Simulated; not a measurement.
# Na4I2Se2, r2SCAN: a self-consistent calculation at fixed positions

Program: an electronic-structure code (development build), plane waves with its own PAW datasets. The cell is a known structure type with other elements put in, then strained and with its atoms displaced. It was generated, and needn't be a real material.

## Input

Lengths are in Å, energies in eV and positions fractional. Keys for the starting density, mixing and convergence are left out.

```yaml
crystal:
  lattice:
    - [7.284635, 0.029944, 0.101105]
    - [0.018363, 4.543146, -0.02468]
    - [0.10458, -0.04161, 7.573553]
  atoms:
    - { symbol: Na, position: [0.530759, 0.936332, 0.733969] }
    - { symbol: Na, position: [0.007482, 0.462997, 0.768992] }
    - { symbol: Na, position: [0.572805, 0.003204, 0.219757] }
    - { symbol: Na, position: [0.978112, 0.462614, 0.223692] }
    - { symbol: I, position: [0.151481, 0.973681, 0.473045] }
    - { symbol: I, position: [0.314825, 0.441009, 0.98145] }
    - { symbol: Se, position: [0.663336, 0.590284, 0.499005] }
    - { symbol: Se, position: [0.82315, 0.062932, 0.007116] }
kpoints:
  mp_grid: { grid: [3, 4, 3], shift: [0.5, 0.5, 0.5] }
magnetization:
  spin_polarized: false
scf:
  occupations: { method: fermi_dirac, width: 0.04 }
  lower_state_search: "off"
hamiltonian:
  pseudopotentials: { kind: paw }
  xc: r2scan
basis:
  ecutwfc: 500
```

## Result

- Free energy: -31973.2238 eV per cell, -3996.6530 eV per atom (its zero depends on the PAW datasets)
- Energy extrapolated to zero smearing: -31973.1873 eV per cell
- Valence electrons: 102
- k-points at the start of the run: 18
- Spin: not polarised

Electrons near each atom are the smooth valence density's integral over a sphere (radii in Å: Na 1.40, I 1.40, Se 1.40). The spheres may overlap, only waves up to 11 Å⁻¹ are summed, and the values aren't ionic charges.

| Atom | Electrons |
|---|---|
| Na 1 | 8.29 |
| Na 2 | 8.24 |
| Na 3 | 8.35 |
| Na 4 | 8.27 |
| I 5 | 15.08 |
| I 6 | 15.14 |
| Se 7 | 14.82 |
| Se 8 | 14.93 |

Long-wave Fourier components of the smooth valence density, as its integral over the cell times exp(-iG·r), in electrons:

| h k l | d, Å | Re | Im |
|---|---|---|---|
| 0 0 1 | 7.571 | 3.25 | -1.42 |
| 1 0 0 | 7.282 | 2.67 | 5.50 |
| 1 0 1 | 5.323 | 5.05 | -3.26 |
| 1 0 -1 | 5.177 | -2.02 | 2.58 |
| 0 1 0 | 4.543 | 1.63 | -1.33 |
| 0 1 -1 | 3.915 | -0.05 | -14.6 |
| 0 1 1 | 3.877 | -4.61 | -23.1 |
| 1 1 0 | 3.869 | -9.10 | -2.90 |
| 1 -1 0 | 3.840 | -0.79 | 14.7 |
| 0 0 2 | 3.785 | 20.3 | 1.08 |
| 2 0 0 | 3.641 | -0.26 | -10.8 |
| 1 -1 1 | 3.458 | -13.8 | 36.3 |
| 1 1 1 | 3.453 | 0.35 | 36.1 |
| 1 1 -1 | 3.438 | -1.60 | 41.6 |

This state isn't known to be the ground state.
